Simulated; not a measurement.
# IrCr6, PBE: a self-consistent calculation at fixed positions

Program: an electronic-structure code (development build), plane waves with its own PAW datasets. The cell is a crystal's, with a point defect. It was generated, and needn't be a real material.

## Input

Lengths are in Å, energies in eV and positions fractional. Keys for the starting density, mixing and convergence are left out.

```yaml
crystal:
  lattice:
    - [4.578667, -0.013763, -0.009483]
    - [-0.013763, 4.622684, 0.007266]
    - [-0.009483, 0.007266, 4.542336]
  atoms:
    - { symbol: Ir, position: [0.992674, 0.998119, 0.003382] }
    - { symbol: Cr, position: [0.251414, 0.001924, 0.506619] }
    - { symbol: Cr, position: [0.498243, 0.751259, 0.992043] }
    - { symbol: Cr, position: [0.742657, 0.001129, 0.499055] }
    - { symbol: Cr, position: [0.506747, 0.243186, 0.999706] }
    - { symbol: Cr, position: [0.003013, 0.502355, 0.749024] }
    - { symbol: Cr, position: [0.001795, 0.502355, 0.249165] }
kpoints:
  mp_grid: { grid: [4, 4, 4], shift: [0.0, 0.5, 0.5] }
magnetization:
  spin_polarized: false
scf:
  occupations: { method: fermi_dirac }
  lower_state_search: "off"
hamiltonian:
  pseudopotentials: { kind: paw }
  xc: pbe
basis:
  ecutwfc: 420
```

## Result

- Free energy: -32199.1658 eV per cell, -4599.8808 eV per atom (its zero depends on the PAW datasets)
- Energy extrapolated to zero smearing: -32198.9922 eV per cell
- Valence electrons: 101
- k-points at the start of the run: 32
- Spin: not polarised

Electrons near each atom are the smooth valence density's integral over a sphere (radii in Å: Ir 1.40, Cr 1.40). The spheres may overlap, only waves up to 11 Å⁻¹ are summed, and the values aren't ionic charges.

| Atom | Electrons |
|---|---|
| Ir 1 | 16.48 |
| Cr 2 | 13.79 |
| Cr 3 | 13.77 |
| Cr 4 | 13.81 |
| Cr 5 | 13.77 |
| Cr 6 | 13.77 |
| Cr 7 | 13.77 |

Long-wave Fourier components of the smooth valence density, as its integral over the cell times exp(-iG·r), in electrons:

| h k l | d, Å | Re | Im |
|---|---|---|---|
| 0 1 0 | 4.623 | 13.9 | 0.29 |
| 1 0 0 | 4.579 | 12.6 | 0.61 |
| 0 0 1 | 4.542 | 13.2 | 0.74 |
| 1 -1 0 | 3.263 | -10.6 | 0.40 |
| 0 1 1 | 3.245 | -8.97 | 0.45 |
| 1 1 0 | 3.243 | -9.61 | 1.21 |
| 0 1 -1 | 3.235 | -8.01 | 0.18 |
| 1 0 -1 | 3.231 | -9.01 | 1.55 |
| 1 0 1 | 3.218 | -7.87 | 0.06 |
| 1 -1 -1 | 2.656 | 8.13 | 0.52 |
| 1 -1 1 | 2.643 | 7.94 | 0.13 |
| 1 1 -1 | 2.640 | 8.22 | 0.71 |
| 1 1 1 | 2.639 | 9.73 | 0.33 |
| 0 2 0 | 2.311 | 22.6 | -1.10 |

This state isn't known to be the ground state.
